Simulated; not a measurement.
# K4Rh4As4, r2SCAN with spin-orbit coupling: a self-consistent calculation at fixed positions

Program: an electronic-structure code (development build), plane waves with its own PAW datasets. The cell is a known structure type with other elements put in, at an estimated volume. It was generated, and needn't be a real material.

## Input

Lengths are in Å, energies in eV and positions fractional. Keys for the starting density, mixing and convergence are left out.

```yaml
crystal:
  lattice:
    - [6.996436, 0.0, 0.0]
    - [0.0, 4.428633, 0.0]
    - [0.0, 0.0, 8.309894]
  atoms:
    - { symbol: K, position: [0.86, 0.25, 0.06] }
    - { symbol: K, position: [0.64, 0.75, 0.56] }
    - { symbol: K, position: [0.36, 0.25, 0.44] }
    - { symbol: K, position: [0.14, 0.75, 0.94] }
    - { symbol: Rh, position: [0.97, 0.25, 0.677] }
    - { symbol: Rh, position: [0.53, 0.75, 0.177] }
    - { symbol: Rh, position: [0.47, 0.25, 0.823] }
    - { symbol: Rh, position: [0.03, 0.75, 0.323] }
    - { symbol: As, position: [0.247, 0.25, 0.121] }
    - { symbol: As, position: [0.253, 0.75, 0.621] }
    - { symbol: As, position: [0.747, 0.25, 0.379] }
    - { symbol: As, position: [0.753, 0.75, 0.879] }
kpoints:
  mp_grid: { grid: [3, 4, 2], shift: [0.5, 0.0, 0.5] }
magnetization:
  noncollinear: true
  spin_orbit: true
scf:
  occupations: { method: gaussian, width: 0.1168 }
hamiltonian:
  pseudopotentials: { kind: paw_fr }
  xc: r2scan
basis:
  ecutwfc: 500
```

## Result

- Free energy: -51238.1799 eV per cell, -4269.8483 eV per atom (its zero depends on the PAW datasets)
- Energy extrapolated to zero smearing: -51238.1437 eV per cell
- Valence electrons: 164
- k-points at the start of the run: 6
- Spin: spinor wavefunctions, with every site's spin moment under 0.01 μB

Electrons near each atom are the smooth valence density's integral over a sphere (radii in Å: K 1.40, Rh 1.40, As 1.40). The spheres may overlap, only waves up to 11 Å⁻¹ are summed, and the values aren't ionic charges.

| Atom | Electrons |
|---|---|
| K 1 | 8.10 |
| K 2 | 8.10 |
| K 3 | 8.10 |
| K 4 | 8.10 |
| Rh 5 | 15.81 |
| Rh 6 | 15.81 |
| Rh 7 | 15.81 |
| Rh 8 | 15.81 |
| As 9 | 13.92 |
| As 10 | 13.92 |
| As 11 | 13.92 |
| As 12 | 13.92 |

Long-wave Fourier components of the smooth valence density, as its integral over the cell times exp(-iG·r), in electrons:

| h k l | d, Å | Re | Im |
|---|---|---|---|
| 1 0 1 | 5.352 | -7.57 | 0.00 |
| 1 0 -1 | 5.352 | -7.57 | 0.00 |
| 0 0 2 | 4.155 | -11.1 | 0.00 |
| 0 1 1 | 3.908 | 4.82 | 0.00 |
| 0 1 -1 | 3.908 | -4.82 | 0.00 |
| 1 0 2 | 3.572 | -25.1 | 0.00 |
| 1 0 -2 | 3.572 | 25.1 | 0.00 |
| 2 0 0 | 3.498 | -3.68 | 0.00 |
| 1 1 1 | 3.412 | -19.4 | 0.00 |
| 1 1 -1 | 3.412 | -19.4 | 0.00 |
| 1 -1 1 | 3.412 | 19.4 | 0.00 |
| 1 -1 -1 | 3.412 | 19.4 | 0.00 |
| 2 0 1 | 3.224 | -8.32 | 0.00 |
| 2 0 -1 | 3.224 | 8.32 | 0.00 |

A later search on this cell and these settings reached a state 1.5 meV per atom lower, so the state above isn't the ground state.
